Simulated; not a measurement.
# Tl3Sm3Mg3, PBE: a self-consistent calculation at fixed positions

Program: an electronic-structure code (development build), plane waves with its own PAW datasets. The cell matches entry 7222794 of the Crystallography Open Database, at 1.041 times its volume per atom.

## Input

Lengths are in Å, energies in eV and positions fractional. Keys for the starting density, mixing and convergence are left out.

```yaml
crystal:
  lattice:
    - [3.853036, 6.673653, 0.0]
    - [-3.853036, 6.673653, 0.0]
    - [0.0, 0.0, 4.722465]
  atoms:
    - { symbol: Tl, position: [0.3333, 0.3334, 0.5] }
    - { symbol: Tl, position: [0.6667, 0.6666, 0.5] }
    - { symbol: Tl, position: [0.0, 0.0, 0.0] }
    - { symbol: Sm, position: [0.57295, 0.42705, 0.0] }
    - { symbol: Sm, position: [0.42705, 0.0, 0.0] }
    - { symbol: Sm, position: [0.0, 0.57295, 0.0] }
    - { symbol: Mg, position: [0.2437, 0.7563, 0.5] }
    - { symbol: Mg, position: [0.7563, 0.0, 0.5] }
    - { symbol: Mg, position: [0.0, 0.2437, 0.5] }
kpoints:
  mp_grid: { grid: [3, 3, 4], shift: [0.0, 0.0, 0.5] }
magnetization:
  spin_polarized: false
scf:
  occupations: { method: fermi_dirac }
  lower_state_search: "off"
hamiltonian:
  pseudopotentials: { kind: paw }
  xc: pbe
basis:
  ecutwfc: 420
```

## Result

- Free energy: -64826.8612 eV per cell, -7202.9846 eV per atom (its zero depends on the PAW datasets)
- Energy extrapolated to zero smearing: -64825.5801 eV per cell
- Valence electrons: 117
- k-points at the start of the run: 8
- Spin: not polarised

Electrons near each atom are the smooth valence density's integral over a sphere (radii in Å: Tl 1.40, Sm 1.40, Mg 1.40). The spheres may overlap, only waves up to 11 Å⁻¹ are summed, and the values aren't ionic charges.

| Atom | Electrons |
|---|---|
| Tl 1 | 11.47 |
| Tl 2 | 11.47 |
| Tl 3 | 11.43 |
| Sm 4 | 13.65 |
| Sm 5 | 13.66 |
| Sm 6 | 13.65 |
| Mg 7 | 8.92 |
| Mg 8 | 8.92 |
| Mg 9 | 8.92 |

Long-wave Fourier components of the smooth valence density, as its integral over the cell times exp(-iG·r), in electrons:

| h k l | d, Å | Re | Im |
|---|---|---|---|
| 0 1 0 | 6.674 | -1.14 | 0.00 |
| 1 1 0 | 6.674 | -1.13 | 0.00 |
| 1 0 0 | 6.674 | -1.13 | 0.00 |
| 0 0 1 | 4.723 | 0.91 | 0.00 |
| 0 1 1 | 3.855 | 0.54 | 0.00 |
| 0 1 -1 | 3.855 | 0.54 | 0.00 |
| 1 1 1 | 3.855 | 0.53 | 0.00 |
| 1 1 -1 | 3.855 | 0.53 | 0.00 |
| 1 0 1 | 3.855 | 0.53 | 0.00 |
| 1 0 -1 | 3.855 | 0.53 | 0.00 |
| 1 2 0 | 3.853 | 6.46 | -2.75 |
| 1 -1 0 | 3.853 | 6.46 | -2.75 |
| 2 1 0 | 3.853 | 6.46 | 2.75 |
| 0 2 0 | 3.337 | 13.7 | 0.00 |

This state isn't known to be the ground state.
